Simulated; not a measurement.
# Pd2P2TaS2, r2SCAN: a self-consistent calculation at fixed positions

Program: an electronic-structure code (development build), plane waves with its own PAW datasets. The cell is a stack of two films. It was generated, and needn't be a real material.

## Input

Lengths are in Å, energies in eV and positions fractional. Keys for the starting density, mixing and convergence are left out.

```yaml
crystal:
  lattice:
    - [3.318878, 0.015103, -0.013556]
    - [-1.64636, 2.85368, 0.016912]
    - [-0.054097, 0.046697, 13.092446]
  atoms:
    - { symbol: Pd, position: [0.927933, 0.026841, 0.167226], spin: 1.0 }
    - { symbol: Pd, position: [0.943328, 0.052142, 0.405688], spin: 1.0 }
    - { symbol: P, position: [0.239188, 0.686258, 0.069693] }
    - { symbol: P, position: [0.27898, 0.761449, 0.277815] }
    - { symbol: Ta, position: [0.21863, 0.409643, 0.712967] }
    - { symbol: S, position: [0.584908, 0.135015, 0.859613] }
    - { symbol: S, position: [0.982373, 0.750218, 0.59417] }
kpoints:
  mp_grid: { grid: [6, 6, 2], shift: [0.5, 0.0, 0.0] }
magnetization:
  spin_polarized: true
scf:
  occupations: { method: fermi_dirac }
hamiltonian:
  pseudopotentials: { kind: paw }
  xc: r2scan
basis:
  ecutwfc: 500
```

## Result

- Free energy: -27247.1325 eV per cell, -3892.4475 eV per atom (its zero depends on the PAW datasets)
- Energy extrapolated to zero smearing: -27247.0690 eV per cell
- Valence electrons: 71
- k-points at the start of the run: 36
- Spin: collinear, with every site's spin moment under 0.01 μB

Electrons near each atom are the smooth valence density's integral over a sphere (radii in Å: Pd 1.40, P 1.39, Ta 1.40, S 1.32). The spheres may overlap, only waves up to 11 Å⁻¹ are summed, and the values aren't ionic charges.

| Atom | Electrons |
|---|---|
| Pd 1 | 17.98 |
| Pd 2 | 17.19 |
| P 3 | 4.70 |
| P 4 | 4.82 |
| Ta 5 | 11.18 |
| S 6 | 5.21 |
| S 7 | 5.60 |

Long-wave Fourier components of the smooth valence density, as its integral over the cell times exp(-iG·r), in electrons:

| h k l | d, Å | Re | Im |
|---|---|---|---|
| 0 0 1 | 13.092 | -6.35 | -11.9 |
| 0 0 2 | 6.546 | -12.1 | -5.19 |
| 0 0 3 | 4.364 | -6.05 | -15.4 |
| 0 0 4 | 3.273 | -14.6 | 18.6 |
| 1 0 0 | 2.882 | 22.1 | 1.12 |
| 0 1 0 | 2.861 | 17.5 | -5.19 |
| 1 -1 0 | 2.860 | 15.0 | 16.9 |
| 1 0 -1 | 2.817 | -15.9 | 13.3 |
| 1 0 1 | 2.813 | 2.04 | -13.2 |
| 1 -1 -1 | 2.800 | -11.9 | 7.96 |
| 0 1 1 | 2.799 | -0.04 | -18.1 |
| 0 1 -1 | 2.791 | -3.25 | 19.5 |
| 1 -1 1 | 2.787 | 0.50 | -11.9 |
| 1 0 -2 | 2.641 | 2.54 | 7.35 |

This state isn't known to be the ground state.
